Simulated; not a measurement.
# SmH2, a composed functional: a self-consistent calculation at fixed positions

Program: an electronic-structure code (development build), plane waves with its own PAW datasets. The cell is a known structure type with other elements put in, then strained and with its atoms displaced. It was generated, and needn't be a real material.

## Input

Lengths are in Å, energies in eV and positions fractional. Keys for the starting density, mixing and convergence are left out.

```yaml
crystal:
  lattice:
    - [-0.012315, 2.646643, 2.64799]
    - [2.625864, 0.003302, 2.632373]
    - [2.620474, 2.625636, 0.008693]
  atoms:
    - { symbol: Sm, position: [0.016678, 0.978198, 0.049996] }
    - { symbol: H, position: [0.311775, 0.229962, 0.214653] }
    - { symbol: H, position: [0.762325, 0.739595, 0.748663] }
kpoints:
  mp_grid: { grid: [6, 6, 6], shift: [0.5, 0.0, 0.0] }
magnetization:
  spin_polarized: false
scf:
  occupations: { method: fermi_dirac, width: 0.1353 }
  lower_state_search: "off"
hamiltonian:
  pseudopotentials: { kind: paw }
  xc: { exchange: { rpw86: 0.75, rpbe: 0.25 }, correlation: pbe }
basis:
  ecutwfc: 420
```

## Result

- Free energy: -8322.9654 eV per cell, -2774.3218 eV per atom (its zero depends on the PAW datasets)
- Energy extrapolated to zero smearing: -8322.4894 eV per cell
- Valence electrons: 18
- k-points at the start of the run: 108
- Spin: not polarised

Electrons near each atom are the smooth valence density's integral over a sphere (radii in Å: Sm 1.40, H 0.66). The spheres may overlap, only waves up to 11 Å⁻¹ are summed, and the values aren't ionic charges.

| Atom | Electrons |
|---|---|
| Sm 1 | 13.74 |
| H 2 | 0.72 |
| H 3 | 0.72 |

Long-wave Fourier components of the smooth valence density, as the integral over the cell of the density times exp(-iG·r), in electrons:

| h k l | d, Å | Re | Im |
|---|---|---|---|
| 1 0 0 | 3.059 | 8.52 | -0.87 |
| 1 1 1 | 3.040 | 8.45 | -2.43 |
| 0 1 0 | 3.035 | 8.72 | 1.20 |
| 0 0 1 | 3.027 | 8.47 | -2.66 |
| 1 1 0 | 2.636 | 6.16 | 0.44 |
| 1 0 1 | 2.634 | 5.49 | -2.92 |
| 0 1 1 | 2.629 | 6.05 | -1.64 |
| 2 1 1 | 1.872 | 5.05 | -1.93 |
| 1 -1 0 | 1.867 | 5.21 | -1.37 |
| 1 0 -1 | 1.864 | 5.20 | 0.63 |
| 1 2 1 | 1.859 | 5.30 | -0.58 |
| 1 1 2 | 1.855 | 4.56 | -2.40 |
| 0 1 -1 | 1.855 | 4.88 | 1.92 |
| 2 0 1 | 1.596 | 2.80 | -1.59 |

This state isn't known to be the ground state. Spin polarisation was switched off, and a magnetic state may lie much lower.
